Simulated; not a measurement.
# NiCl2, a composed functional: a self-consistent calculation at fixed positions

Program: an electronic-structure code (development build), plane waves with its own PAW datasets. The cell matches entry 9009132 of the Crystallography Open Database, at 1.005 times its volume per atom.

## Input

Lengths are in Å, energies in eV and positions fractional. Keys for the starting density, mixing and convergence are left out.

```yaml
crystal:
  lattice:
    - [3.548986, 0.0, 0.0]
    - [-1.774493, 3.073514, 0.0]
    - [0.0, -2.049006, 5.788093]
  atoms:
    - { symbol: Ni, position: [0.0, 0.0, 0.0] }
    - { symbol: Cl, position: [0.25, 0.5, 0.75] }
    - { symbol: Cl, position: [0.75, 0.5, 0.25] }
kpoints:
  mp_grid: { grid: [4, 4, 2], shift: [0, 0, 0] }
magnetization:
  spin_polarized: false
scf:
  occupations: { method: fermi_dirac }
hamiltonian:
  pseudopotentials: { kind: paw }
  xc:
    exchange: pbe
    correlation: pbe
    exx: [{ coeff: 0.336, omega: 0.444 }, { coeff: 0.125 }]
basis:
  ecutwfc: 420
```

## Result

The hybrid ran on the mesh above. Its free energy and density were then corrected to a 6×6×3 mesh, by adding the change that a PBE run showed between the two meshes.

- Free energy: -7999.4549 eV per cell, -2666.4850 eV per atom (its zero depends on the PAW datasets)
- Valence electrons: 32
- k-points at the start of the run: 14
- Spin: not polarised

Electrons near each atom are the smooth valence density's integral over a sphere (radii in Å: Ni 1.38, Cl 1.28). The spheres may overlap, only waves up to 11 Å⁻¹ are summed, and the values aren't ionic charges.

| Atom | Electrons |
|---|---|
| Ni 1 | 17.06 |
| Cl 2 | 6.20 |
| Cl 3 | 6.20 |

Long-wave Fourier components of the smooth valence density, as its integral over the cell times exp(-iG·r), in electrons:

| h k l | d, Å | Re | Im |
|---|---|---|---|
| 0 0 1 | 5.788 | 16.3 | 0.00 |
| 1 0 0 | 3.026 | 13.5 | 0.00 |
| 1 -1 0 | 3.026 | 13.5 | 0.00 |
| 0 1 -1 | 3.026 | 13.5 | 0.00 |
| 1 0 -1 | 2.897 | 6.62 | 0.00 |
| 1 -1 1 | 2.897 | 6.62 | 0.00 |
| 0 1 0 | 2.897 | 6.62 | 0.00 |
| 0 0 2 | 2.894 | 6.66 | 0.00 |
| 1 0 1 | 2.508 | 17.3 | 0.00 |
| 1 -1 -1 | 2.508 | 17.3 | 0.00 |
| 0 1 -2 | 2.508 | 17.6 | 0.00 |
| 1 0 -2 | 2.302 | 11.6 | 0.00 |
| 0 1 1 | 2.302 | 11.5 | 0.00 |
| 1 -1 2 | 2.302 | 11.6 | 0.00 |

A later search on this cell and these settings reached a state 275 meV per atom lower, so the state above isn't the ground state.
